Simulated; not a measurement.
# S4GeHgCu2, r2SCAN +U: a self-consistent calculation at fixed positions

Program: an electronic-structure code (development build), plane waves with its own PAW datasets. The cell is strained, with displaced atoms. It was generated, and needn't be a real material.

## Input

Lengths are in Å, energies in eV and positions fractional. Keys for the starting density, mixing and convergence are left out.

```yaml
crystal:
  lattice:
    - [0.065799, 5.602848, 0.145175]
    - [5.575298, 0.065799, 0.103216]
    - [2.721398, 2.694867, -5.149493]
  atoms:
    - { symbol: S, position: [0.402823, 0.443629, 0.697489] }
    - { symbol: S, position: [0.599916, 0.162682, 0.254576] }
    - { symbol: S, position: [0.898625, 0.84471, 0.708694] }
    - { symbol: S, position: [0.147739, 0.635127, 0.255729] }
    - { symbol: Ge, position: [0.493357, 0.558101, 0.998286] }
    - { symbol: Hg, position: [0.938426, 0.941136, 0.046918] }
    - { symbol: Cu, position: [0.747459, 0.24874, 0.485543] }
    - { symbol: Cu, position: [0.242017, 0.743617, 0.503011] }
kpoints:
  mp_grid: { grid: [4, 4, 4], shift: [0.5, 0.0, 0.5] }
magnetization:
  spin_polarized: true
scf:
  occupations: { method: fermi_dirac }
hamiltonian:
  pseudopotentials: { kind: paw }
  xc: r2scan
  hubbard:
    projectors: all-electron-ortho-atomic
    sites: [{ species: Cu, l: d, u_eff: 5.95 }]
    double_counting: amf
basis:
  ecutwfc: 500
```

## Result

- Free energy: -35017.8224 eV per cell, -4377.2278 eV per atom (its zero depends on the PAW datasets)
- Energy extrapolated to zero smearing: -35017.8191 eV per cell
- Valence electrons: 96
- k-points at the start of the run: 32
- Spin: collinear, with every site's spin moment under 0.01 μB

Electrons near each atom are the smooth valence density's integral over a sphere (radii in Å: S 1.32, Ge 1.40, Hg 1.40, Cu 1.40). The spheres may overlap, only waves up to 11 Å⁻¹ are summed, and the values aren't ionic charges.

| Atom | Electrons |
|---|---|
| S 1 | 5.45 |
| S 2 | 5.44 |
| S 3 | 5.55 |
| S 4 | 5.65 |
| Ge 5 | 13.07 |
| Hg 6 | 18.69 |
| Cu 7 | 18.57 |
| Cu 8 | 19.27 |

Long-wave Fourier components of the smooth valence density, as the integral over the cell of the density times exp(-iG·r), in electrons:

| h k l | d, Å | Re | Im |
|---|---|---|---|
| 0 0 1 | 5.266 | -9.24 | -6.27 |
| 1 0 0 | 5.051 | 3.08 | 4.93 |
| 0 1 0 | 5.000 | 1.51 | 11.8 |
| 0 1 1 | 4.852 | 2.26 | 3.76 |
| 1 0 1 | 4.839 | 5.17 | 2.05 |
| 1 1 1 | 3.993 | -8.25 | -1.05 |
| 1 -1 0 | 3.905 | -7.33 | 2.83 |
| 1 1 0 | 3.283 | 51.8 | 19.2 |
| 1 -1 -1 | 3.153 | 50.4 | -3.71 |
| 1 -1 1 | 3.121 | 48.9 | 12.2 |
| 1 1 2 | 3.089 | 51.5 | -7.36 |
| 1 0 -1 | 3.046 | -1.00 | 7.17 |
| 0 1 -1 | 3.020 | 5.02 | 11.6 |
| 0 1 2 | 2.922 | 7.28 | 0.59 |

This state isn't known to be the ground state.
